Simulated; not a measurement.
# Cu2Bi4S8K2, a composed functional: a self-consistent calculation at fixed positions

Program: an electronic-structure code (development build), plane waves with its own PAW datasets. The cell is a slab in vacuum. It was generated, and needn't be a real material.

## Input

Lengths are in Å, energies in eV and positions fractional. Keys for the starting density, mixing and convergence are left out.

```yaml
crystal:
  lattice:
    - [14.288969, 0.0, 0.0]
    - [0.58175, -7.178906, 0.0]
    - [0.0, 0.0, 20.53277067]
  atoms:
    - { symbol: Cu, position: [0.515575, 0.741534, 0.47080792], spin: 1.0 }
    - { symbol: Cu, position: [0.018961, 0.304914, 0.41397238], spin: 1.0 }
    - { symbol: Bi, position: [0.815876, 0.300285, 0.51618288] }
    - { symbol: Bi, position: [0.318762, 0.864542, 0.56034298] }
    - { symbol: S, position: [0.364693, 0.536377, 0.49161098] }
    - { symbol: S, position: [0.862732, 0.622877, 0.58567401] }
    - { symbol: S, position: [0.633645, 0.521802, 0.49381954] }
    - { symbol: S, position: [0.128505, 0.644826, 0.58602762] }
    - { symbol: Bi, position: [0.699433, 0.789964, 0.57128133] }
    - { symbol: Bi, position: [0.20315, 0.376077, 0.51267486] }
    - { symbol: S, position: [0.773904, 0.993486, 0.44557666] }
    - { symbol: S, position: [0.268676, 0.051079, 0.43986475] }
    - { symbol: K, position: [0.996846, 0.815058, 0.46577054] }
    - { symbol: K, position: [0.494201, 0.234761, 0.42062957] }
    - { symbol: S, position: [0.996423, 0.220044, 0.52742698] }
    - { symbol: S, position: [0.49304, 0.967722, 0.55395829] }
kpoints:
  mp_grid: { grid: [2, 3, 1], shift: [0.5, 0.5, 0.0] }
magnetization:
  spin_polarized: true
scf:
  occupations: { method: fermi_dirac }
hamiltonian:
  pseudopotentials: { kind: paw }
  xc: { exchange: { b88: 0.2, rpbe: 0.8 }, correlation: pbesol }
efield:
  axis: 3
  dipole_correction: true
  amplitude: 0.021
basis:
  ecutwfc: 420
```

## Result

- Free energy: -73368.4240 eV per cell, -4585.5265 eV per atom (its zero depends on the PAW datasets)
- Energy extrapolated to zero smearing: -73368.2810 eV per cell
- Valence electrons: 164
- k-points at the start of the run: 3
- Spin: collinear, with every site's spin moment under 0.01 μB

Electrons near each atom are the smooth valence density's integral over a sphere (radii in Å: Cu 1.40, Bi 1.40, S 1.32, K 1.40). The spheres may overlap, only waves up to 11 Å⁻¹ are summed, and the values aren't ionic charges.

| Atom | Electrons |
|---|---|
| Cu 1 | 18.33 |
| Cu 2 | 18.02 |
| Bi 3 | 12.62 |
| Bi 4 | 12.57 |
| S 5 | 5.17 |
| S 6 | 5.18 |
| S 7 | 5.23 |
| S 8 | 5.10 |
| Bi 9 | 12.61 |
| Bi 10 | 12.63 |
| S 11 | 5.09 |
| S 12 | 5.09 |
| K 13 | 7.81 |
| K 14 | 7.80 |
| S 15 | 5.18 |
| S 16 | 5.22 |

Long-wave Fourier components of the smooth valence density, as its integral over the cell times exp(-iG·r), in electrons:

| h k l | d, Å | Re | Im |
|---|---|---|---|
| 0 0 1 | 20.533 | -152 | -0.29 |
| 1 0 0 | 14.242 | -0.23 | -0.53 |
| 1 0 1 | 11.703 | -0.66 | -3.05 |
| 1 0 -1 | 11.703 | 4.32 | 4.19 |
| 0 0 2 | 10.266 | 119 | 0.95 |
| 1 0 2 | 8.328 | -1.93 | 5.25 |
| 1 0 -2 | 8.328 | -9.79 | -6.52 |
| 0 1 0 | 7.179 | -5.57 | 5.70 |
| 2 0 0 | 7.121 | 9.98 | 1.11 |
| 0 0 3 | 6.844 | -76.4 | -1.84 |
| 0 1 1 | 6.777 | -12.7 | -5.05 |
| 0 1 -1 | 6.777 | 24.0 | -6.19 |
| 2 0 1 | 6.728 | -10.7 | -21.8 |
| 2 0 -1 | 6.728 | -6.25 | 18.9 |

This state isn't known to be the ground state.
